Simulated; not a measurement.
# CaAuBi, HSE06: a self-consistent calculation at fixed positions

Program: an electronic-structure code (development build), plane waves with its own PAW datasets. The cell is strained, with displaced atoms. It was generated, and needn't be a real material.

## Input

Lengths are in Å, energies in eV and positions fractional. Keys for the starting density, mixing and convergence are left out.

```yaml
crystal:
  lattice:
    - [-0.00832, 3.344498, 3.413351]
    - [3.440495, -0.013927, 3.418958]
    - [3.441118, 3.350728, -0.01455]
  atoms:
    - { symbol: Ca, position: [0.969842, 0.021152, 0.035] }
    - { symbol: Au, position: [0.254845, 0.244066, 0.249176] }
    - { symbol: Bi, position: [0.516577, 0.482385, 0.512685] }
kpoints:
  mp_grid: { grid: [3, 3, 3], shift: [0, 0, 0] }
magnetization:
  spin_polarized: false
scf:
  occupations: { method: gaussian, width: 0.2114 }
hamiltonian:
  pseudopotentials: { kind: paw }
  xc: hse06
basis:
  ecutwfc: 420
```

## Result

The hybrid ran on the mesh above. Its free energy and density were then corrected to a 5×5×5 mesh, by adding the change that a PBE run showed between the two meshes.

- Free energy: -27372.3181 eV per cell, -9124.1060 eV per atom (its zero depends on the PAW datasets)
- Valence electrons: 44
- k-points at the start of the run: 14
- Spin: not polarised

Electrons near each atom are the smooth valence density's integral over a sphere (radii in Å: Ca 1.40, Au 1.40, Bi 1.40). The spheres may overlap, only waves up to 11 Å⁻¹ are summed, and the values aren't ionic charges.

| Atom | Electrons |
|---|---|
| Ca 1 | 8.49 |
| Au 2 | 17.97 |
| Bi 3 | 12.93 |

Long-wave Fourier components of the smooth valence density, as the integral over the cell of the density times exp(-iG·r), in electrons:

| h k l | d, Å | Re | Im |
|---|---|---|---|
| 0 0 1 | 3.942 | -3.38 | -15.0 |
| 0 1 0 | 3.942 | -2.78 | -16.3 |
| 1 0 0 | 3.933 | -3.84 | -11.9 |
| 1 1 1 | 3.920 | -3.55 | 13.9 |
| 0 1 1 | 3.445 | 1.80 | -2.44 |
| 1 1 0 | 3.423 | 2.15 | 0.32 |
| 1 0 1 | 3.354 | 1.93 | -1.48 |
| 1 0 -1 | 2.432 | 19.6 | 1.34 |
| 1 2 1 | 2.425 | 19.7 | -0.65 |
| 1 -1 0 | 2.406 | 19.3 | -0.44 |
| 0 1 -1 | 2.403 | 19.6 | 1.80 |
| 1 1 2 | 2.401 | 19.2 | -2.41 |
| 2 1 1 | 2.389 | 19.3 | -1.07 |
| 1 -1 -1 | 2.073 | -0.78 | 9.95 |

This state isn't known to be the ground state.
